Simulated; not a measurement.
# F6MoNa, a composed functional +U: a self-consistent calculation at fixed positions

Program: an electronic-structure code (development build), plane waves with its own PAW datasets. The cell is strained, with displaced atoms. It was generated, and needn't be a real material.

## Input

Lengths are in Å, energies in eV and positions fractional. Keys for the starting density, mixing and convergence are left out.

```yaml
crystal:
  lattice:
    - [-0.139795, 4.14982, 4.241643]
    - [3.860137, -0.102462, 4.20431]
    - [3.833215, 4.085565, -0.07554]
  atoms:
    - { symbol: F, position: [0.78933, 0.228465, 0.196944] }
    - { symbol: F, position: [0.213964, 0.789045, 0.212469] }
    - { symbol: F, position: [0.201891, 0.779477, 0.808772] }
    - { symbol: F, position: [0.790381, 0.214007, 0.776951] }
    - { symbol: F, position: [0.221651, 0.209828, 0.778243] }
    - { symbol: F, position: [0.789662, 0.787788, 0.204004] }
    - { symbol: Mo, position: [0.98918, 0.007387, 0.997001] }
    - { symbol: Na, position: [0.498771, 0.504814, 0.497716] }
kpoints:
  mp_grid: { grid: [4, 4, 4], shift: [0.0, 0.0, 0.0] }
magnetization:
  spin_polarized: false
scf:
  occupations: { method: fermi_dirac }
  lower_state_search: "off"
hamiltonian:
  pseudopotentials: { kind: paw }
  xc: { exchange: { pbe: 0.72, b88: 0.28 }, correlation: lyp }
  hubbard: { projectors: atomic, sites: [{ species: Mo, l: d, u_eff: 3.66 }] }
basis:
  ecutwfc: 420
```

## Result

- Free energy: -11301.5688 eV per cell, -1412.6961 eV per atom (its zero depends on the PAW datasets)
- Energy extrapolated to zero smearing: -11301.4966 eV per cell
- Valence electrons: 65
- k-points at the start of the run: 36
- Spin: not polarised

Electrons near each atom are the smooth valence density's integral over a sphere (radii in Å: F 0.96, Mo 1.40, Na 1.40). The spheres may overlap, only waves up to 11 Å⁻¹ are summed, and the values aren't ionic charges.

| Atom | Electrons |
|---|---|
| F 1 | 6.94 |
| F 2 | 6.79 |
| F 3 | 6.95 |
| F 4 | 6.84 |
| F 5 | 6.77 |
| F 6 | 6.81 |
| Mo 7 | 16.18 |
| Na 8 | 8.28 |

Eigenvalues of the Hubbard occupation matrices (for one spin):

- Mo 7 4d: 0.50 0.50 0.57 0.62 0.73

Long-wave Fourier components of the smooth valence density, as the integral over the cell of the density times exp(-iG·r), in electrons:

| h k l | d, Å | Re | Im |
|---|---|---|---|
| 1 0 0 | 4.840 | 12.0 | 0.52 |
| 0 1 0 | 4.778 | 10.9 | -0.29 |
| 0 0 1 | 4.732 | 12.6 | 0.24 |
| 1 1 1 | 4.617 | 11.0 | 0.46 |
| 1 1 0 | 4.259 | 30.7 | 0.09 |
| 1 0 1 | 4.166 | 30.4 | 1.13 |
| 0 1 1 | 3.913 | 30.5 | 1.15 |
| 0 1 -1 | 2.993 | 5.14 | 0.04 |
| 2 1 1 | 2.964 | 5.10 | 1.04 |
| 1 0 -1 | 2.922 | 6.27 | 0.31 |
| 1 -1 0 | 2.913 | 5.32 | 0.15 |
| 1 2 1 | 2.842 | 5.06 | -0.23 |
| 1 1 2 | 2.795 | 5.56 | 1.21 |
| 2 1 0 | 2.567 | 0.08 | 1.09 |

This state isn't known to be the ground state.
